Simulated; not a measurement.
# F6Rb2KCr, r2SCAN: a self-consistent calculation at fixed positions

Program: an electronic-structure code (development build), plane waves with its own PAW datasets. The cell matches entry 1532268 of the Crystallography Open Database, at 1.025 times its volume per atom.

## Input

Lengths are in Å, energies in eV and positions fractional. Keys for the starting density, mixing and convergence are left out.

```yaml
crystal:
  lattice:
    - [0.0, 4.444968, 4.444968]
    - [4.444968, 0.0, 4.444968]
    - [4.444968, 4.444968, 0.0]
  atoms:
    - { symbol: F, position: [0.78, 0.22, 0.22] }
    - { symbol: F, position: [0.22, 0.78, 0.22] }
    - { symbol: F, position: [0.22, 0.78, 0.78] }
    - { symbol: F, position: [0.78, 0.22, 0.78] }
    - { symbol: F, position: [0.22, 0.22, 0.78] }
    - { symbol: F, position: [0.78, 0.78, 0.22] }
    - { symbol: Rb, position: [0.25, 0.25, 0.25] }
    - { symbol: Rb, position: [0.75, 0.75, 0.75] }
    - { symbol: K, position: [0.5, 0.5, 0.5] }
    - { symbol: Cr, position: [0.0, 0.0, 0.0] }
kpoints:
  mp_grid: { grid: [4, 4, 4], shift: [0.0, 0.0, 0.0] }
magnetization:
  spin_polarized: false
scf:
  occupations: { method: fermi_dirac, width: 0.1327 }
  lower_state_search: "off"
hamiltonian:
  pseudopotentials: { kind: paw }
  xc: r2scan
total_charge: -1
basis:
  ecutwfc: 500
```

## Result

- Free energy: -16343.6072 eV per cell, -1634.3607 eV per atom (its zero depends on the PAW datasets)
- Energy extrapolated to zero smearing: -16343.3510 eV per cell
- Valence electrons: 84
- k-points at the start of the run: 8
- Spin: not polarised

Electrons near each atom are the smooth valence density's integral over a sphere (radii in Å: F 0.96, Rb 1.40, K 1.40, Cr 1.40). The spheres may overlap, only waves up to 11 Å⁻¹ are summed, and the values aren't ionic charges.

| Atom | Electrons |
|---|---|
| F 1 | 6.76 |
| F 2 | 6.76 |
| F 3 | 6.76 |
| F 4 | 6.76 |
| F 5 | 6.76 |
| F 6 | 6.76 |
| Rb 7 | 7.46 |
| Rb 8 | 7.46 |
| K 9 | 7.97 |
| Cr 10 | 14.22 |

Long-wave Fourier components of the smooth valence density, as its integral over the cell times exp(-iG·r), in electrons:

| h k l | d, Å | Re | Im |
|---|---|---|---|
| 0 0 1 | 5.133 | 12.2 | 0.00 |
| 0 1 0 | 5.133 | 12.2 | 0.00 |
| 1 0 0 | 5.133 | 12.2 | 0.00 |
| 1 1 1 | 5.133 | 12.2 | 0.00 |
| 0 1 1 | 4.445 | 19.7 | 0.00 |
| 1 0 1 | 4.445 | 19.7 | 0.00 |
| 1 1 0 | 4.445 | 19.7 | 0.00 |
| 0 1 -1 | 3.143 | 14.0 | 0.00 |
| 1 0 -1 | 3.143 | 14.0 | 0.00 |
| 1 1 2 | 3.143 | 14.0 | 0.00 |
| 1 2 1 | 3.143 | 14.0 | 0.00 |
| 1 -1 0 | 3.143 | 14.0 | 0.00 |
| 2 1 1 | 3.143 | 14.0 | 0.00 |
| 0 1 2 | 2.680 | 2.50 | 0.00 |

This state isn't known to be the ground state.
